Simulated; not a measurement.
# Ag8Ge8Ca4, a composed functional: a self-consistent calculation at fixed positions

Program: an electronic-structure code (development build), plane waves with its own PAW datasets. The cell is disordered. It was generated, and needn't be a real material.

## Input

Lengths are in Å, energies in eV and positions fractional. Keys for the starting density, mixing and convergence are left out.

```yaml
crystal:
  lattice:
    - [7.294222, -0.759629, 0.106702]
    - [0.553245, 7.819416, 0.288436]
    - [0.562917, 0.018054, 7.526896]
  atoms:
    - { symbol: Ag, position: [0.670356, 0.321681, 0.393148] }
    - { symbol: Ag, position: [0.733173, 0.092924, 0.114223] }
    - { symbol: Ag, position: [0.478402, 0.840187, 0.841068] }
    - { symbol: Ag, position: [0.196749, 0.345317, 0.47346] }
    - { symbol: Ag, position: [0.420629, 0.071745, 0.556829] }
    - { symbol: Ag, position: [0.186724, 0.792987, 0.504967] }
    - { symbol: Ag, position: [0.242679, 0.133677, 0.185177] }
    - { symbol: Ag, position: [0.551242, 0.499351, 0.759689] }
    - { symbol: Ge, position: [0.74281, 0.086961, 0.698728] }
    - { symbol: Ge, position: [0.720852, 0.445999, 0.057632] }
    - { symbol: Ge, position: [0.936155, 0.098168, 0.404224] }
    - { symbol: Ge, position: [0.475812, 0.181881, 0.896897] }
    - { symbol: Ge, position: [0.455787, 0.58499, 0.434061] }
    - { symbol: Ge, position: [0.093336, 0.8202, 0.171019] }
    - { symbol: Ge, position: [0.548347, 0.793247, 0.179959] }
    - { symbol: Ge, position: [0.880272, 0.390783, 0.654536] }
    - { symbol: Ca, position: [0.097994, 0.141726, 0.822065] }
    - { symbol: Ca, position: [0.981779, 0.675364, 0.855956] }
    - { symbol: Ca, position: [0.291709, 0.516506, 0.093933] }
    - { symbol: Ca, position: [0.779693, 0.763855, 0.501297] }
kpoints:
  mp_grid: { grid: [3, 3, 3], shift: [0.0, 0.5, 0.5] }
magnetization:
  spin_polarized: false
scf:
  occupations: { method: gaussian, width: 0.1663 }
  lower_state_search: "off"
hamiltonian:
  pseudopotentials: { kind: paw }
  xc: { exchange: rpbe, correlation: lyp }
basis:
  ecutwfc: 420
```

## Result

- Free energy: -102456.1964 eV per cell, -5122.8098 eV per atom (its zero depends on the PAW datasets)
- Energy extrapolated to zero smearing: -102456.1354 eV per cell
- Valence electrons: 304
- k-points at the start of the run: 14
- Spin: not polarised

Electrons near each atom are the smooth valence density's integral over a sphere (radii in Å: Ag 1.40, Ge 1.40, Ca 1.40). The spheres may overlap, only waves up to 11 Å⁻¹ are summed, and the values aren't ionic charges.

| Atom | Electrons |
|---|---|
| Ag 1 | 18.20 |
| Ag 2 | 18.09 |
| Ag 3 | 18.08 |
| Ag 4 | 18.17 |
| Ag 5 | 18.11 |
| Ag 6 | 18.11 |
| Ag 7 | 18.16 |
| Ag 8 | 18.19 |
| Ge 9 | 13.15 |
| Ge 10 | 12.81 |
| Ge 11 | 12.94 |
| Ge 12 | 13.04 |
| Ge 13 | 13.06 |
| Ge 14 | 12.85 |
| Ge 15 | 12.87 |
| Ge 16 | 13.07 |
| Ca 17 | 8.49 |
| Ca 18 | 8.52 |
| Ca 19 | 8.53 |
| Ca 20 | 8.57 |

Long-wave Fourier components of the smooth valence density, as its integral over the cell times exp(-iG·r), in electrons:

| h k l | d, Å | Re | Im |
|---|---|---|---|
| 0 1 0 | 7.831 | 17.6 | -26.4 |
| 0 0 1 | 7.510 | -26.6 | -2.05 |
| 1 0 0 | 7.301 | -39.7 | 4.17 |
| 0 1 1 | 5.553 | 6.91 | -0.23 |
| 1 0 1 | 5.487 | -27.0 | -1.64 |
| 1 -1 0 | 5.441 | -11.9 | -7.65 |
| 0 1 -1 | 5.296 | 9.83 | 20.8 |
| 1 1 0 | 5.245 | 27.5 | -13.8 |
| 1 0 -1 | 5.014 | -0.18 | 30.7 |
| 1 1 1 | 4.509 | -3.69 | -16.0 |
| 1 -1 1 | 4.479 | 1.91 | -21.4 |
| 1 -1 -1 | 4.336 | -5.71 | 11.5 |
| 1 1 -1 | 4.118 | -17.7 | 18.2 |
| 0 2 0 | 3.916 | -9.74 | -12.0 |

This state isn't known to be the ground state.
